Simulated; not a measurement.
# Ag2Al2S4, r2SCAN: a self-consistent calculation at fixed positions

Program: an electronic-structure code (development build), plane waves with its own PAW datasets. The cell is disordered. It was generated, and needn't be a real material.

## Input

Lengths are in Å, energies in eV and positions fractional. Keys for the starting density, mixing and convergence are left out.

```yaml
crystal:
  lattice:
    - [5.795068, 0.244279, 0.048381]
    - [0.629645, 5.053462, 0.399644]
    - [0.027432, -0.943921, 5.396994]
  atoms:
    - { symbol: Ag, position: [0.639031, 0.403248, 0.19509] }
    - { symbol: Ag, position: [0.935829, 0.850943, 0.307212] }
    - { symbol: Al, position: [0.817604, 0.38323, 0.692203] }
    - { symbol: Al, position: [0.331535, 0.468697, 0.630237] }
    - { symbol: S, position: [0.377931, 0.015372, 0.342227] }
    - { symbol: S, position: [0.155595, 0.977536, 0.75005] }
    - { symbol: S, position: [0.174857, 0.371516, 0.064069] }
    - { symbol: S, position: [0.599835, 0.884971, 0.726776] }
kpoints:
  mp_grid: { grid: [3, 4, 4], shift: [0.0, 0.0, 0.5] }
magnetization:
  spin_polarized: false
scf:
  occupations: { method: fermi_dirac }
  lower_state_search: "off"
hamiltonian:
  pseudopotentials: { kind: paw }
  xc: r2scan
basis:
  ecutwfc: 500
```

## Result

- Free energy: -19908.4212 eV per cell, -2488.5526 eV per atom (its zero depends on the PAW datasets)
- Energy extrapolated to zero smearing: -19908.3473 eV per cell
- Valence electrons: 68
- k-points at the start of the run: 24
- Spin: not polarised

Electrons near each atom are the smooth valence density's integral over a sphere (radii in Å: Ag 1.40, Al 1.40, S 1.32). The spheres may overlap, only waves up to 11 Å⁻¹ are summed, and the values aren't ionic charges.

| Atom | Electrons |
|---|---|
| Ag 1 | 17.91 |
| Ag 2 | 17.85 |
| Al 3 | 1.76 |
| Al 4 | 1.75 |
| S 5 | 5.12 |
| S 6 | 5.22 |
| S 7 | 5.16 |
| S 8 | 5.14 |

Long-wave Fourier components of the smooth valence density, as the integral over the cell of the density times exp(-iG·r), in electrons:

| h k l | d, Å | Re | Im |
|---|---|---|---|
| 1 0 0 | 5.719 | 2.07 | 10.9 |
| 0 0 1 | 5.454 | -0.95 | -24.7 |
| 0 1 0 | 5.015 | 2.70 | 2.39 |
| 1 1 0 | 4.127 | 10.8 | 6.27 |
| 1 0 1 | 3.990 | 9.03 | -3.06 |
| 1 0 -1 | 3.905 | -17.7 | 3.14 |
| 0 1 -1 | 3.880 | -10.6 | -15.2 |
| 0 1 1 | 3.528 | -10.4 | -2.82 |
| 1 -1 0 | 3.493 | 12.7 | -19.9 |
| 1 1 -1 | 3.395 | -8.38 | 8.59 |
| 1 1 1 | 3.196 | 12.3 | -16.5 |
| 1 -1 1 | 3.054 | -20.8 | -8.79 |
| 2 0 0 | 2.860 | 4.58 | -6.88 |
| 1 -1 -1 | 2.841 | 16.1 | 10.1 |

This state isn't known to be the ground state.
